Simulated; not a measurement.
# P2Rb2H4O8, PBE: a self-consistent calculation at fixed positions

Program: an electronic-structure code (development build), plane waves with its own PAW datasets. The cell is strained, with displaced atoms. It was generated, and needn't be a real material.

## Input

Lengths are in Å, energies in eV and positions fractional. Keys for the starting density, mixing and convergence are left out.

```yaml
crystal:
  lattice:
    - [6.10953, -0.002688, 4.516475]
    - [-0.001903, 6.174453, -0.001085]
    - [-1.569514, -0.000311, 4.519246]
  atoms:
    - { symbol: P, position: [0.244736, 0.744738, 0.272873] }
    - { symbol: P, position: [0.75427, 0.257927, 0.704601] }
    - { symbol: Rb, position: [0.257838, 0.263927, 0.780123] }
    - { symbol: Rb, position: [0.740399, 0.760031, 0.203764] }
    - { symbol: H, position: [0.408467, 0.75649, 0.803752] }
    - { symbol: H, position: [0.602885, 0.249775, 0.21008] }
    - { symbol: O, position: [0.399446, 0.744485, 0.995807] }
    - { symbol: O, position: [0.593106, 0.267141, 0.013926] }
    - { symbol: O, position: [0.345254, 0.744612, 0.529835] }
    - { symbol: O, position: [0.667435, 0.247796, 0.462517] }
    - { symbol: H, position: [0.00495, 0.49422, 0.504857] }
    - { symbol: H, position: [0.992734, 0.007815, 0.529944] }
    - { symbol: O, position: [0.139859, 0.540621, 0.273856] }
    - { symbol: O, position: [0.862727, 0.05361, 0.728814] }
    - { symbol: O, position: [0.874857, 0.44198, 0.706027] }
    - { symbol: O, position: [0.137229, 0.947022, 0.289868] }
kpoints:
  mp_grid: { grid: [3, 3, 4], shift: [0.5, 0.5, 0.0] }
magnetization:
  spin_polarized: false
scf:
  occupations: { method: fermi_dirac }
  lower_state_search: "off"
hamiltonian:
  pseudopotentials: { kind: paw }
  xc: pbe
basis:
  ecutwfc: 420
```

## Result

- Free energy: -12656.4210 eV per cell, -791.0263 eV per atom (its zero depends on the PAW datasets)
- Energy extrapolated to zero smearing: -12656.4210 eV per cell
- Valence electrons: 80
- k-points at the start of the run: 19
- Spin: not polarised

Electrons near each atom are the smooth valence density's integral over a sphere (radii in Å: P 1.39, Rb 1.40, H 0.66, O 0.95). The spheres may overlap, only waves up to 11 Å⁻¹ are summed, and the values aren't ionic charges.

| Atom | Electrons |
|---|---|
| P 1 | 10.23 |
| P 2 | 10.12 |
| Rb 3 | 7.45 |
| Rb 4 | 7.45 |
| H 5 | 1.24 |
| H 6 | 1.08 |
| O 7 | 6.21 |
| O 8 | 6.02 |
| O 9 | 5.81 |
| O 10 | 5.94 |
| H 11 | 0.74 |
| H 12 | 0.71 |
| O 13 | 5.98 |
| O 14 | 5.97 |
| O 15 | 6.04 |
| O 16 | 5.96 |

Long-wave Fourier components of the smooth valence density, as its integral over the cell times exp(-iG·r), in electrons:

| h k l | d, Å | Re | Im |
|---|---|---|---|
| 1 0 0 | 7.253 | -0.68 | -0.39 |
| 0 1 0 | 6.175 | -1.42 | -0.58 |
| 1 -1 0 | 4.703 | -14.4 | 2.29 |
| 1 1 0 | 4.700 | 15.3 | 0.48 |
| 0 0 1 | 4.567 | -3.39 | -0.48 |
| 1 0 1 | 4.519 | -14.3 | 0.73 |
| 0 1 1 | 3.672 | 16.4 | 0.66 |
| 0 1 -1 | 3.672 | -17.1 | 1.26 |
| 1 -1 1 | 3.647 | 1.22 | 0.32 |
| 1 1 1 | 3.646 | -0.12 | 0.78 |
| 2 0 0 | 3.627 | -16.4 | 0.49 |
| 1 0 -1 | 3.431 | -1.00 | -0.84 |
| 2 0 1 | 3.370 | -17.7 | 0.70 |
| 2 -1 0 | 3.128 | 10.5 | 0.09 |

This state isn't known to be the ground state.
